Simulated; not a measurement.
# SIr, PBE: a self-consistent calculation at fixed positions

Program: an electronic-structure code (development build), plane waves with its own PAW datasets. The cell is a known structure type with other elements put in, then strained and with its atoms displaced. It was generated, and needn't be a real material.

## Input

Lengths are in Å, energies in eV and positions fractional. Keys for the starting density, mixing and convergence are left out.

```yaml
crystal:
  lattice:
    - [0.013246, 2.423562, 2.534977]
    - [2.530574, -0.010782, 2.559005]
    - [2.517457, 2.434473, 0.002335]
  atoms:
    - { symbol: S, position: [0.491365, 0.491125, 0.480757] }
    - { symbol: Ir, position: [0.957168, 0.957362, 0.026147] }
kpoints:
  mp_grid: { grid: [6, 6, 6], shift: [0.5, 0.0, 0.0] }
magnetization:
  spin_polarized: false
scf:
  occupations: { method: fermi_dirac, width: 0.0741 }
  lower_state_search: "off"
hamiltonian:
  pseudopotentials: { kind: paw }
  xc: pbe
basis:
  ecutwfc: 420
```

## Result

- Free energy: -12836.5038 eV per cell, -6418.2519 eV per atom (its zero depends on the PAW datasets)
- Energy extrapolated to zero smearing: -12836.4833 eV per cell
- Valence electrons: 23
- k-points at the start of the run: 108
- Spin: not polarised

Electrons near each atom are the smooth valence density's integral over a sphere (radii in Å: S 1.32, Ir 1.40). The spheres may overlap, only waves up to 11 Å⁻¹ are summed, and the values aren't ionic charges.

| Atom | Electrons |
|---|---|
| S 1 | 5.61 |
| Ir 2 | 16.00 |

Long-wave Fourier components of the smooth valence density, as its integral over the cell times exp(-iG·r), in electrons:

| h k l | d, Å | Re | Im |
|---|---|---|---|
| 0 1 0 | 2.902 | 6.89 | 2.45 |
| 1 1 1 | 2.886 | 6.61 | 2.97 |
| 0 0 1 | 2.883 | 7.08 | -1.90 |
| 1 0 0 | 2.866 | 6.82 | 2.43 |
| 1 1 0 | 2.546 | 8.91 | 4.47 |
| 0 1 1 | 2.517 | 9.81 | 1.14 |
| 1 0 1 | 2.434 | 9.32 | 1.09 |
| 1 2 1 | 1.799 | 4.13 | 2.91 |
| 1 0 -1 | 1.781 | 4.51 | 1.89 |
| 0 1 -1 | 1.767 | 4.41 | 1.85 |
| 2 1 1 | 1.752 | 3.83 | 2.72 |
| 1 1 2 | 1.750 | 4.57 | 1.01 |
| 1 -1 0 | 1.750 | 4.68 | 0.00 |
| 1 2 0 | 1.535 | 2.15 | 2.17 |

This state isn't known to be the ground state.
